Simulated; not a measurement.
# Cd4, PBE: a self-consistent calculation at fixed positions

Program: an electronic-structure code (development build), plane waves with its own PAW datasets. The cell is strained, with displaced atoms. It was generated, and needn't be a real material.

## Input

Lengths are in Å, energies in eV and positions fractional. Keys for the starting density, mixing and convergence are left out.

```yaml
crystal:
  lattice:
    - [4.462907, -2.560134, 0.019185]
    - [1.479527, 2.5461, 0.004309]
    - [2.993369, -0.010424, 5.627781]
  atoms:
    - { symbol: Cd, position: [0.21789, 0.89908, 0.280068] }
    - { symbol: Cd, position: [0.654955, 0.441545, 0.196432] }
    - { symbol: Cd, position: [0.307277, 0.60297, 0.79488] }
    - { symbol: Cd, position: [0.765742, 0.196116, 0.750545] }
kpoints:
  mp_grid: { grid: [4, 6, 3], shift: [0.0, 0.5, 0.0] }
magnetization:
  spin_polarized: false
scf:
  occupations: { method: fermi_dirac }
  lower_state_search: "off"
hamiltonian:
  pseudopotentials: { kind: paw }
  xc: pbe
basis:
  ecutwfc: 420
```

## Result

- Free energy: -33016.6895 eV per cell, -8254.1724 eV per atom (its zero depends on the PAW datasets)
- Energy extrapolated to zero smearing: -33016.6736 eV per cell
- Valence electrons: 80
- k-points at the start of the run: 36
- Spin: not polarised

Electrons near each atom are the smooth valence density's integral over a sphere (radii in Å: Cd 1.40). The spheres may overlap, only waves up to 11 Å⁻¹ are summed, and the values aren't ionic charges.

| Atom | Electrons |
|---|---|
| Cd 1 | 18.89 |
| Cd 2 | 18.90 |
| Cd 3 | 18.81 |
| Cd 4 | 18.85 |

Long-wave Fourier components of the smooth valence density, as its integral over the cell times exp(-iG·r), in electrons:

| h k l | d, Å | Re | Im |
|---|---|---|---|
| 0 0 1 | 5.616 | 7.46 | 0.60 |
| 1 0 1 | 4.691 | -10.0 | 4.91 |
| 1 0 0 | 4.664 | -10.3 | -1.56 |
| 1 0 2 | 3.038 | 24.8 | 4.05 |
| 1 0 -1 | 3.017 | -0.55 | 1.42 |
| 0 1 1 | 2.850 | -0.94 | -5.32 |
| 0 1 0 | 2.846 | -7.68 | -1.40 |
| 0 0 2 | 2.808 | -45.6 | 3.69 |
| 2 0 1 | 2.572 | -26.9 | -6.01 |
| 1 1 1 | 2.562 | -18.7 | 4.37 |
| 1 -1 0 | 2.550 | -16.3 | -5.89 |
| 2 0 2 | 2.345 | 21.5 | -2.02 |
| 1 1 2 | 2.336 | -37.3 | 6.54 |
| 2 0 0 | 2.332 | -32.9 | -5.08 |

This state isn't known to be the ground state.
